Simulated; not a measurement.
# Ag3BO3, RPBE with spin-orbit coupling: a self-consistent calculation at fixed positions

Program: an electronic-structure code (development build), plane waves with its own PAW datasets. The cell matches entry 1509905 of the Crystallography Open Database, at 1.020 times its volume per atom.

## Input

Lengths are in Å, energies in eV and positions fractional. Keys for the starting density, mixing and convergence are left out.

```yaml
crystal:
  lattice:
    - [4.970032, 2.86945, 1.134655]
    - [-4.970032, 2.86945, 1.134655]
    - [0.0, -5.7389, 1.134655]
  atoms:
    - { symbol: Ag, position: [0.5005, 0.4995, 0.0] }
    - { symbol: Ag, position: [0.0, 0.5005, 0.4995] }
    - { symbol: Ag, position: [0.4995, 0.0, 0.5005] }
    - { symbol: B, position: [0.0, 0.0, 0.0] }
    - { symbol: O, position: [0.862, 0.138, 0.0] }
    - { symbol: O, position: [0.0, 0.862, 0.138] }
    - { symbol: O, position: [0.138, 0.0, 0.862] }
kpoints:
  mp_grid: { grid: [6, 6, 6], shift: [0.5, 0.5, 0.5] }
magnetization:
  noncollinear: true
  spin_orbit: true
scf:
  occupations: { method: fermi_dirac, width: 0.0561 }
hamiltonian:
  pseudopotentials: { kind: paw_fr }
  xc: rpbe
basis:
  ecutwfc: 420
```

## Result

- Free energy: -24665.7379 eV per cell, -3523.6768 eV per atom (its zero depends on the PAW datasets)
- Energy extrapolated to zero smearing: -24665.7348 eV per cell
- Valence electrons: 78
- k-points at the start of the run: 28
- Spin: spinor wavefunctions, with every site's spin moment under 0.01 μB

Electrons near each atom are the smooth valence density's integral over a sphere (radii in Å: Ag 1.40, B 1.15, O 0.95). The spheres may overlap, only waves up to 11 Å⁻¹ are summed, and the values aren't ionic charges.

| Atom | Electrons |
|---|---|
| Ag 1 | 18.01 |
| Ag 2 | 18.01 |
| Ag 3 | 18.01 |
| B 4 | 5.39 |
| O 5 | 5.84 |
| O 6 | 5.84 |
| O 7 | 5.84 |

Long-wave Fourier components of the smooth valence density, as its integral over the cell times exp(-iG·r), in electrons:

| h k l | d, Å | Re | Im |
|---|---|---|---|
| 0 1 -1 | 4.970 | -7.90 | -3.10 |
| 1 0 -1 | 4.970 | -7.90 | 3.10 |
| 1 -1 0 | 4.970 | -7.90 | -3.10 |
| 0 0 1 | 3.166 | -1.17 | 0.00 |
| 0 1 0 | 3.166 | -1.17 | 0.00 |
| 1 0 0 | 3.166 | -1.17 | 0.00 |
| 1 -2 1 | 2.869 | -14.3 | 0.00 |
| 2 -1 -1 | 2.869 | -14.3 | 0.00 |
| 1 1 -2 | 2.869 | -14.3 | 0.00 |
| 1 1 -1 | 2.670 | 38.4 | 0.00 |
| 1 -1 1 | 2.670 | 38.4 | 0.00 |
| 1 -1 -1 | 2.670 | 38.4 | 0.00 |
| 0 2 -2 | 2.485 | 28.4 | -8.93 |
| 2 0 -2 | 2.485 | 28.4 | 8.93 |

This state isn't known to be the ground state.
